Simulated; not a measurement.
# Br8Be4, r2SCAN: a self-consistent calculation at fixed positions

Program: an electronic-structure code (development build), plane waves with its own PAW datasets. The cell is a slab in vacuum. It was generated, and needn't be a real material.

## Input

Lengths are in Å, energies in eV and positions fractional. Keys for the starting density, mixing and convergence are left out.

```yaml
crystal:
  lattice:
    - [5.517992, 0.0, 0.0]
    - [-2.774554, -5.863381, 0.0]
    - [0.0, 0.0, 17.46892]
  atoms:
    - { symbol: Br, position: [0.719409, 0.88587, 0.216689] }
    - { symbol: Br, position: [0.507972, 0.48256, 0.506613] }
    - { symbol: Br, position: [0.978923, 0.524002, 0.152778] }
    - { symbol: Br, position: [0.702819, 0.071656, 0.436392] }
    - { symbol: Br, position: [0.616089, 0.691414, 0.011395] }
    - { symbol: Br, position: [0.440644, 0.322326, 0.310548] }
    - { symbol: Br, position: [0.27093, 0.102414, 0.076551] }
    - { symbol: Br, position: [0.054744, 0.666443, 0.35563] }
    - { symbol: Be, position: [0.773482, 0.539792, 0.257057] }
    - { symbol: Be, position: [0.581021, 0.128116, 0.546141] }
    - { symbol: Be, position: [0.822701, 0.769165, 0.128395] }
    - { symbol: Be, position: [0.673014, 0.332312, 0.390706] }
kpoints:
  mp_grid: { grid: [4, 3, 1], shift: [0.5, 0.5, 0.0] }
magnetization:
  spin_polarized: false
scf:
  occupations: { method: fermi_dirac }
  lower_state_search: "off"
hamiltonian:
  pseudopotentials: { kind: paw }
  xc: r2scan
basis:
  ecutwfc: 500
```

## Result

- Free energy: -22722.0419 eV per cell, -1893.5035 eV per atom (its zero depends on the PAW datasets)
- Energy extrapolated to zero smearing: -22721.9005 eV per cell
- Valence electrons: 64
- k-points at the start of the run: 6
- Spin: not polarised

Electrons near each atom are the smooth valence density's integral over a sphere (radii in Å: Br 1.40, Be 1.31). The spheres may overlap, only waves up to 11 Å⁻¹ are summed, and the values aren't ionic charges.

| Atom | Electrons |
|---|---|
| Br 1 | 6.25 |
| Br 2 | 6.03 |
| Br 3 | 6.18 |
| Br 4 | 6.28 |
| Br 5 | 5.98 |
| Br 6 | 6.37 |
| Br 7 | 5.92 |
| Br 8 | 6.15 |
| Be 9 | 2.20 |
| Be 10 | 1.34 |
| Be 11 | 2.28 |
| Be 12 | 2.65 |

Long-wave Fourier components of the smooth valence density, as its integral over the cell times exp(-iG·r), in electrons:

| h k l | d, Å | Re | Im |
|---|---|---|---|
| 0 0 1 | 17.469 | -3.42 | -33.9 |
| 0 0 2 | 8.735 | 6.66 | -0.88 |
| 0 1 0 | 5.863 | -5.61 | 2.86 |
| 0 0 3 | 5.823 | -0.89 | -7.91 |
| 0 1 1 | 5.559 | 5.43 | 9.88 |
| 0 1 -1 | 5.559 | 1.16 | 5.04 |
| 1 -1 0 | 4.998 | 5.83 | -5.92 |
| 1 0 0 | 4.988 | -7.69 | 9.11 |
| 0 1 2 | 4.868 | 2.73 | -2.98 |
| 0 1 -2 | 4.868 | -1.67 | 0.04 |
| 1 -1 1 | 4.805 | 0.63 | 0.45 |
| 1 -1 -1 | 4.805 | 10.4 | -0.42 |
| 1 0 1 | 4.796 | 9.29 | -5.19 |
| 1 0 -1 | 4.796 | 0.67 | -1.14 |

This state isn't known to be the ground state.
